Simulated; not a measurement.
# Au4Ho2, PBE: a self-consistent calculation at fixed positions

Program: an electronic-structure code (development build), plane waves with its own PAW datasets. The cell matches entry 1510419 of the Crystallography Open Database, at 1.028 times its volume per atom.

## Input

Lengths are in Å, energies in eV and positions fractional. Keys for the starting density, mixing and convergence are left out.

```yaml
crystal:
  lattice:
    - [-3.71076902, 3.71076902, 9.02210364]
    - [1.85538451, -1.85538451, 4.51105182]
    - [1.85538451, 1.85538451, -4.51105182]
  atoms:
    - { symbol: Au, position: [0.1665, 0.333, 0.0] }
    - { symbol: Au, position: [0.6665, 0.333, 0.0] }
    - { symbol: Au, position: [0.3335, 0.667, 0.0] }
    - { symbol: Au, position: [0.8335, 0.667, 0.0] }
    - { symbol: Ho, position: [0.0, 0.0, 0.0], spin: 4.0 }
    - { symbol: Ho, position: [0.5, 0.0, 0.0], spin: -4.0 }
kpoints:
  mp_grid: { grid: [3, 5, 7], shift: [0.0, 0.5, 0.5] }
magnetization:
  spin_polarized: true
scf:
  occupations: { method: fermi_dirac }
hamiltonian:
  pseudopotentials: { kind: paw }
  xc: pbe
basis:
  ecutwfc: 420
```

## Result

- Free energy: -75240.7933 eV per cell, -12540.1322 eV per atom (its zero depends on the PAW datasets)
- Energy extrapolated to zero smearing: -75240.6844 eV per cell
- Valence electrons: 118
- k-points at the start of the run: 53
- Spin: collinear
- Total spin moment of the cell: about 0.0 μB

Electrons near each atom are the smooth valence density's integral over a sphere (radii in Å: Au 1.40, Ho 1.40). The spheres may overlap, only waves up to 11 Å⁻¹ are summed, and the values aren't ionic charges. The spin moments are the program's own, from other spheres that don't overlap.

| Atom | Electrons | Spin moment, μB |
|---|---|---|
| Au 1 | 17.88 | 0.00 |
| Au 2 | 17.87 | 0.00 |
| Au 3 | 17.87 | 0.00 |
| Au 4 | 17.88 | 0.00 |
| Ho 5 | 18.92 | 3.64 |
| Ho 6 | 18.92 | -3.64 |

Long-wave Fourier components of the smooth valence density, as its integral over the cell times exp(-iG·r), in electrons:

| h k l | d, Å | Re | Im |
|---|---|---|---|
| 2 1 -1 | 4.511 | 2.93 | 0.00 |
| 0 1 0 | 3.432 | 3.34 | 0.00 |
| 0 1 -1 | 3.432 | 3.33 | 0.00 |
| 2 0 0 | 3.432 | 3.34 | 0.00 |
| 2 0 -1 | 3.432 | 3.34 | 0.00 |
| 0 0 1 | 2.624 | 65.4 | 0.00 |
| 2 -1 0 | 2.624 | 65.4 | 0.00 |
| 4 1 -2 | 2.336 | 57.6 | 0.00 |
| 2 2 -2 | 2.336 | 57.6 | 0.00 |
| 2 2 -1 | 2.336 | 57.6 | 0.00 |
| 4 1 -1 | 2.336 | 57.6 | 0.00 |
| 0 2 -1 | 2.268 | 4.40 | 0.00 |
| 2 1 0 | 2.268 | 4.39 | 0.00 |
| 2 1 -2 | 2.268 | 4.39 | 0.00 |

This state isn't known to be the ground state. An open f shell has many self-consistent states, and a run often ends in a higher one.
